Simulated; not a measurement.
# Ti3LuB, a composed functional: a self-consistent calculation at fixed positions

Program: an electronic-structure code (development build), plane waves with its own PAW datasets. The cell is a known structure type with other elements put in, at an estimated volume. It was generated, and needn't be a real material.

## Input

Lengths are in Å, energies in eV and positions fractional. Keys for the starting density, mixing and convergence are left out.

```yaml
crystal:
  lattice:
    - [4.0787954, 0.0, 0.0]
    - [0.0, 4.0787954, 0.0]
    - [0.0, 0.0, 4.0787954]
  atoms:
    - { symbol: Ti, position: [0.0, 0.5, 0.5], spin: 1.0 }
    - { symbol: Ti, position: [0.5, 0.0, 0.5], spin: -1.0 }
    - { symbol: Ti, position: [0.5, 0.5, 0.0], spin: 1.0 }
    - { symbol: Lu, position: [0.0, 0.0, 0.0] }
    - { symbol: B, position: [0.5, 0.5, 0.5] }
kpoints:
  mp_grid: { grid: [5, 5, 5], shift: [0, 0, 0] }
magnetization:
  spin_polarized: true
scf:
  occupations: { method: fermi_dirac }
hamiltonian:
  pseudopotentials: { kind: paw }
  xc: { preset: r2scan0, exx: 0.32 }
basis:
  ecutwfc: 500
```

## Result

- Free energy: -22399.5645 eV per cell, -4479.9129 eV per atom (its zero depends on the PAW datasets)
- Energy extrapolated to zero smearing: -22399.5613 eV per cell
- Valence electrons: 64
- k-points at the start of the run: 18
- Spin: collinear
- Total spin moment of the cell: about 3.8 μB

Electrons near each atom are the smooth valence density's integral over a sphere (radii in Å: Ti 1.40, Lu 1.40, B 1.15). The spheres may overlap, only waves up to 11 Å⁻¹ are summed, and the values aren't ionic charges. The spin moments are the program's own, from other spheres that don't overlap.

| Atom | Electrons | Spin moment, μB |
|---|---|---|
| Ti 1 | 11.48 | 0.45 |
| Ti 2 | 11.48 | 0.48 |
| Ti 3 | 11.48 | 0.45 |
| Lu 4 | 23.34 | 0.41 |
| B 5 | 3.71 | 0.01 |

Long-wave Fourier components of the smooth valence density, as its integral over the cell times exp(-iG·r), in electrons:

| h k l | d, Å | Re | Im |
|---|---|---|---|
| 0 0 1 | 4.079 | 8.94 | 0.00 |
| 0 1 0 | 4.079 | 8.94 | 0.00 |
| 1 0 0 | 4.079 | 8.94 | 0.00 |
| 0 1 1 | 2.884 | 11.3 | 0.00 |
| 0 1 -1 | 2.884 | 11.3 | 0.00 |
| 1 0 1 | 2.884 | 11.3 | 0.00 |
| 1 0 -1 | 2.884 | 11.3 | 0.00 |
| 1 1 0 | 2.884 | 11.3 | 0.00 |
| 1 -1 0 | 2.884 | 11.3 | 0.00 |
| 1 1 1 | 2.355 | 30.8 | 0.00 |
| 1 1 -1 | 2.355 | 30.8 | 0.00 |
| 1 -1 1 | 2.355 | 30.8 | 0.00 |
| 1 -1 -1 | 2.355 | 30.8 | 0.00 |
| 0 0 2 | 2.039 | 28.2 | 0.00 |

This state isn't known to be the ground state.
